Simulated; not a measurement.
# Lu, r2SCAN: a self-consistent calculation at fixed positions

Program: an electronic-structure code (development build), plane waves with its own PAW datasets. The system is an isolated atom, molecule or cluster in a periodic box.

## Input

Lengths are in Å, energies in eV and positions fractional. Keys for the starting density, mixing and convergence are left out.

```yaml
crystal:
  lattice:
    - [11.719901, 0.0, 0.0]
    - [0.0, 11.098548, 0.0]
    - [0.0, 0.0, 10.900691]
  atoms:
    - { symbol: Lu, position: [0.892119, 0.620018, 0.550549] }
kpoints:
  mp_grid: { grid: [1, 1, 1], shift: [0.0, 0.0, 0.0] }
magnetization:
  spin_polarized: false
scf:
  occupations: { method: fermi_dirac }
  lower_state_search: "off"
hamiltonian:
  pseudopotentials: { kind: paw }
  xc: r2scan
basis:
  ecutwfc: 500
```

## Result

- Free energy: -14738.9573 eV per cell, -14738.9573 eV per atom (its zero depends on the PAW datasets)
- Energy extrapolated to zero smearing: -14738.7920 eV per cell
- Valence electrons: 25
- k-points at the start of the run: 1
- Spin: not polarised

Electrons near each atom are the smooth valence density's integral over a sphere (radii in Å: Lu 1.40). The spheres may overlap, only waves up to 11 Å⁻¹ are summed, and the values aren't ionic charges.

| Atom | Electrons |
|---|---|
| Lu 1 | 22.69 |

Long-wave Fourier components of the smooth valence density, as its integral over the cell times exp(-iG·r), in electrons:

| h k l | d, Å | Re | Im |
|---|---|---|---|
| 1 0 0 | 11.720 | 18.8 | 15.1 |
| 0 1 0 | 11.098 | -17.5 | 16.4 |
| 0 0 1 | 10.901 | -22.8 | 7.49 |
| 1 1 0 | 8.059 | -23.2 | 1.77 |
| 1 -1 0 | 8.059 | -3.22 | -23.0 |
| 1 0 1 | 7.982 | -21.7 | -8.18 |
| 1 0 -1 | 7.982 | -12.6 | -19.5 |
| 0 1 1 | 7.777 | 11.1 | -20.3 |
| 0 1 -1 | 7.777 | 21.0 | -9.78 |
| 1 1 1 | 6.480 | 20.7 | -8.61 |
| 1 1 -1 | 6.480 | 21.8 | 5.36 |
| 1 -1 1 | 6.480 | 9.89 | 20.1 |
| 1 -1 -1 | 6.480 | -3.99 | 22.1 |
| 2 0 0 | 5.860 | 4.69 | 21.5 |

This state isn't known to be the ground state.
